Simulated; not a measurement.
# Yb2C4B4, r2SCAN: a self-consistent calculation at fixed positions

Program: an electronic-structure code (development build), plane waves with its own PAW datasets. The cell is a known structure type with other elements put in, at an estimated volume. It was generated, and needn't be a real material.

## Input

Lengths are in Å, energies in eV and positions fractional. Keys for the starting density, mixing and convergence are left out.

```yaml
crystal:
  lattice:
    - [5.14315211, 0.0, 0.0]
    - [0.0, 5.14315211, 0.0]
    - [0.0, 0.0, 3.66420279]
  atoms:
    - { symbol: Yb, position: [0.0, 0.0, 0.0] }
    - { symbol: Yb, position: [0.5, 0.5, 0.0] }
    - { symbol: C, position: [0.16, 0.66, 0.5] }
    - { symbol: C, position: [0.34, 0.16, 0.5] }
    - { symbol: C, position: [0.84, 0.34, 0.5] }
    - { symbol: C, position: [0.66, 0.84, 0.5] }
    - { symbol: B, position: [0.361, 0.861, 0.5] }
    - { symbol: B, position: [0.139, 0.361, 0.5] }
    - { symbol: B, position: [0.639, 0.139, 0.5] }
    - { symbol: B, position: [0.861, 0.639, 0.5] }
kpoints:
  mp_grid: { grid: [4, 4, 5], shift: [0.5, 0.5, 0.5] }
magnetization:
  spin_polarized: false
scf:
  occupations: { method: fermi_dirac, width: 0.1212 }
  lower_state_search: standard
hamiltonian:
  pseudopotentials: { kind: paw }
  xc: r2scan
basis:
  ecutwfc: 500
```

## Result

- Free energy: -29249.0793 eV per cell, -2924.9079 eV per atom (its zero depends on the PAW datasets)
- Energy extrapolated to zero smearing: -29248.9259 eV per cell
- Valence electrons: 76
- k-points at the start of the run: 9
- Spin: not polarised

Electrons near each atom are the smooth valence density's integral over a sphere (radii in Å: Yb 1.40, C 1.06, B 1.15). The spheres may overlap, only waves up to 11 Å⁻¹ are summed, and the values aren't ionic charges.

| Atom | Electrons |
|---|---|
| Yb 1 | 22.16 |
| Yb 2 | 22.16 |
| C 3 | 4.55 |
| C 4 | 4.55 |
| C 5 | 4.55 |
| C 6 | 4.55 |
| B 7 | 4.19 |
| B 8 | 4.19 |
| B 9 | 4.19 |
| B 10 | 4.19 |

Long-wave Fourier components of the smooth valence density, as its integral over the cell times exp(-iG·r), in electrons:

| h k l | d, Å | Re | Im |
|---|---|---|---|
| 0 0 1 | 3.664 | 17.6 | 0.00 |
| 1 1 0 | 3.637 | 30.2 | 0.00 |
| 1 -1 0 | 3.637 | 30.2 | 0.00 |
| 1 1 1 | 2.581 | 34.0 | 0.00 |
| 1 1 -1 | 2.581 | 34.0 | 0.00 |
| 1 -1 1 | 2.581 | 34.0 | 0.00 |
| 1 -1 -1 | 2.581 | 34.0 | 0.00 |
| 0 2 0 | 2.572 | 25.2 | 0.00 |
| 2 0 0 | 2.572 | 25.2 | 0.00 |
| 1 2 0 | 2.300 | -2.84 | 0.00 |
| 1 -2 0 | 2.300 | 2.84 | 0.00 |
| 2 1 0 | 2.300 | 2.84 | 0.00 |
| 2 -1 0 | 2.300 | -2.84 | 0.00 |
| 0 2 1 | 2.105 | 28.2 | 0.00 |

This state isn't known to be the ground state.
